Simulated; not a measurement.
# O4CaGeLi2, r2SCAN with spin-orbit coupling: a self-consistent calculation at fixed positions

Program: an electronic-structure code (development build), plane waves with its own PAW datasets. The cell is strained, with displaced atoms. It was generated, and needn't be a real material.

## Input

Lengths are in Å, energies in eV and positions fractional. Keys for the starting density, mixing and convergence are left out.

```yaml
crystal:
  lattice:
    - [-2.518817, 2.538878, 3.28622]
    - [2.503545, -2.542347, 3.277019]
    - [2.478861, 2.502391, -3.288924]
  atoms:
    - { symbol: O, position: [0.353598, 0.335987, 0.386014] }
    - { symbol: O, position: [0.643698, 0.052163, 0.979777] }
    - { symbol: O, position: [0.953598, 0.948394, 0.596317] }
    - { symbol: O, position: [0.063082, 0.662003, 0.011873] }
    - { symbol: Ca, position: [0.497996, 0.509248, 0.995074] }
    - { symbol: Ge, position: [0.006453, 0.003161, 0.016178] }
    - { symbol: Li, position: [0.73933, 0.252707, 0.508611] }
    - { symbol: Li, position: [0.258006, 0.75026, 0.514519] }
kpoints:
  mp_grid: { grid: [5, 5, 5], shift: [0.5, 0.5, 0.5] }
magnetization:
  noncollinear: true
  spin_orbit: true
scf:
  occupations: { method: fermi_dirac }
hamiltonian:
  pseudopotentials: { kind: paw_fr }
  xc: r2scan
basis:
  ecutwfc: 500
```

## Result

- Free energy: -8814.4678 eV per cell, -1101.8085 eV per atom (its zero depends on the PAW datasets)
- Energy extrapolated to zero smearing: -8814.4678 eV per cell
- Valence electrons: 54
- k-points at the start of the run: 63
- Spin: spinor wavefunctions, with every site's spin moment under 0.01 μB

Electrons near each atom are the smooth valence density's integral over a sphere (radii in Å: O 0.95, Ca 1.40, Ge 1.40, Li 1.40). The spheres may overlap, only waves up to 11 Å⁻¹ are summed, and the values aren't ionic charges.

| Atom | Electrons |
|---|---|
| O 1 | 5.93 |
| O 2 | 5.83 |
| O 3 | 5.80 |
| O 4 | 5.87 |
| Ca 5 | 8.55 |
| Ge 6 | 15.64 |
| Li 7 | 3.92 |
| Li 8 | 4.11 |

Long-wave Fourier components of the smooth valence density, as the integral over the cell of the density times exp(-iG·r), in electrons:

| h k l | d, Å | Re | Im |
|---|---|---|---|
| 0 1 -1 | 4.000 | 7.51 | 0.83 |
| 1 0 0 | 3.996 | 7.12 | -1.10 |
| 1 0 -1 | 3.977 | 8.24 | 0.59 |
| 0 1 0 | 3.959 | 8.42 | 0.14 |
| 1 -1 0 | 3.572 | 14.3 | -0.76 |
| 0 0 1 | 3.515 | 14.5 | -0.71 |
| 1 1 -1 | 3.282 | 6.57 | -0.03 |
| 1 -1 1 | 2.520 | 3.13 | -1.00 |
| 1 -1 -1 | 2.491 | 4.55 | 1.99 |
| 2 0 -1 | 2.420 | 14.8 | -12.9 |
| 0 2 -1 | 2.413 | 15.5 | -13.7 |
| 1 1 -2 | 2.404 | 17.1 | 14.3 |
| 1 1 0 | 2.394 | 16.0 | 12.5 |
| 2 -1 0 | 2.141 | 2.07 | -6.53 |

This state isn't known to be the ground state.
